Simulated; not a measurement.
# Ba8Ge3Ga4N4, a composed functional: a self-consistent calculation at fixed positions

Program: an electronic-structure code (development build), plane waves with its own PAW datasets. The cell is a crystal's, with a point defect. It was generated, and needn't be a real material.

## Input

Lengths are in Å, energies in eV and positions fractional. Keys for the starting density, mixing and convergence are left out.

```yaml
crystal:
  lattice:
    - [7.001734, 4.016021, 0.023894]
    - [-7.078632, 4.148427, 0.004716]
    - [-2.913917, 0.057457, 8.335883]
  atoms:
    - { symbol: Ba, position: [0.030065, 0.236592, 0.048898] }
    - { symbol: Ba, position: [0.519632, 0.726999, 0.050768] }
    - { symbol: Ba, position: [0.481816, 0.261895, 0.9631] }
    - { symbol: Ba, position: [0.985915, 0.761907, 0.967117] }
    - { symbol: Ba, position: [0.049138, 0.224225, 0.632281] }
    - { symbol: Ba, position: [0.531034, 0.721342, 0.622823] }
    - { symbol: Ba, position: [0.451751, 0.280709, 0.377226] }
    - { symbol: Ba, position: [0.949863, 0.777143, 0.378771] }
    - { symbol: Ge, position: [0.306257, 0.960772, 0.698828] }
    - { symbol: Ge, position: [0.693808, 0.025511, 0.284854] }
    - { symbol: Ge, position: [0.206033, 0.559402, 0.281467] }
    - { symbol: Ga, position: [0.848209, 0.393259, 0.255875] }
    - { symbol: Ga, position: [0.367355, 0.910153, 0.259922] }
    - { symbol: Ga, position: [0.638383, 0.089811, 0.767404] }
    - { symbol: Ga, position: [0.128874, 0.582981, 0.747359] }
    - { symbol: "N", position: [0.226163, 0.042272, 0.167507] }
    - { symbol: "N", position: [0.716209, 0.550437, 0.173253] }
    - { symbol: "N", position: [0.296779, 0.479995, 0.813923] }
    - { symbol: "N", position: [0.772839, 0.960173, 0.816179] }
kpoints:
  mp_grid: { grid: [3, 3, 2], shift: [0.5, 0.0, 0.5] }
magnetization:
  spin_polarized: false
scf:
  occupations: { method: fermi_dirac }
  lower_state_search: "off"
hamiltonian:
  pseudopotentials: { kind: paw }
  xc: { exchange: rpbe, correlation: lda }
total_charge: -2
basis:
  ecutwfc: 420
```

## Result

- Free energy: -78042.3301 eV per cell, -4107.4911 eV per atom (its zero depends on the PAW datasets)
- Energy extrapolated to zero smearing: -78042.1970 eV per cell
- Valence electrons: 196
- k-points at the start of the run: 9
- Spin: not polarised

Electrons near each atom are the smooth valence density's integral over a sphere (radii in Å: Ba 1.40, Ge 1.40, Ga 1.40, N 1.02). The spheres may overlap, only waves up to 11 Å⁻¹ are summed, and the values aren't ionic charges.

| Atom | Electrons |
|---|---|
| Ba 1 | 7.54 |
| Ba 2 | 7.59 |
| Ba 3 | 7.54 |
| Ba 4 | 7.51 |
| Ba 5 | 7.53 |
| Ba 6 | 7.55 |
| Ba 7 | 7.53 |
| Ba 8 | 7.51 |
| Ge 9 | 13.16 |
| Ge 10 | 13.22 |
| Ge 11 | 13.17 |
| Ga 12 | 12.46 |
| Ga 13 | 12.79 |
| Ga 14 | 12.76 |
| Ga 15 | 12.53 |
| N 16 | 4.92 |
| N 17 | 4.88 |
| N 18 | 4.94 |
| N 19 | 4.94 |

Long-wave Fourier components of the smooth valence density, as its integral over the cell times exp(-iG·r), in electrons:

| h k l | d, Å | Re | Im |
|---|---|---|---|
| 0 0 1 | 8.340 | 7.51 | -14.2 |
| 0 1 0 | 7.005 | 13.0 | 5.12 |
| 1 0 0 | 6.909 | -7.31 | -12.6 |
| 1 -1 0 | 6.648 | -38.9 | 11.9 |
| 1 -1 -1 | 6.306 | 15.1 | -7.12 |
| 0 1 1 | 5.911 | -4.00 | 7.76 |
| 1 0 -1 | 5.812 | -11.0 | 6.44 |
| 0 1 -1 | 4.945 | -2.46 | -12.0 |
| 1 0 1 | 4.936 | 12.3 | 2.75 |
| 1 -1 1 | 4.524 | -1.02 | 3.63 |
| 1 -1 -2 | 4.210 | 51.7 | -7.34 |
| 0 0 2 | 4.170 | -63.6 | 3.68 |
| 1 1 0 | 4.082 | -11.1 | 11.1 |
| 1 -2 -1 | 4.034 | -7.99 | 9.59 |

This state isn't known to be the ground state.
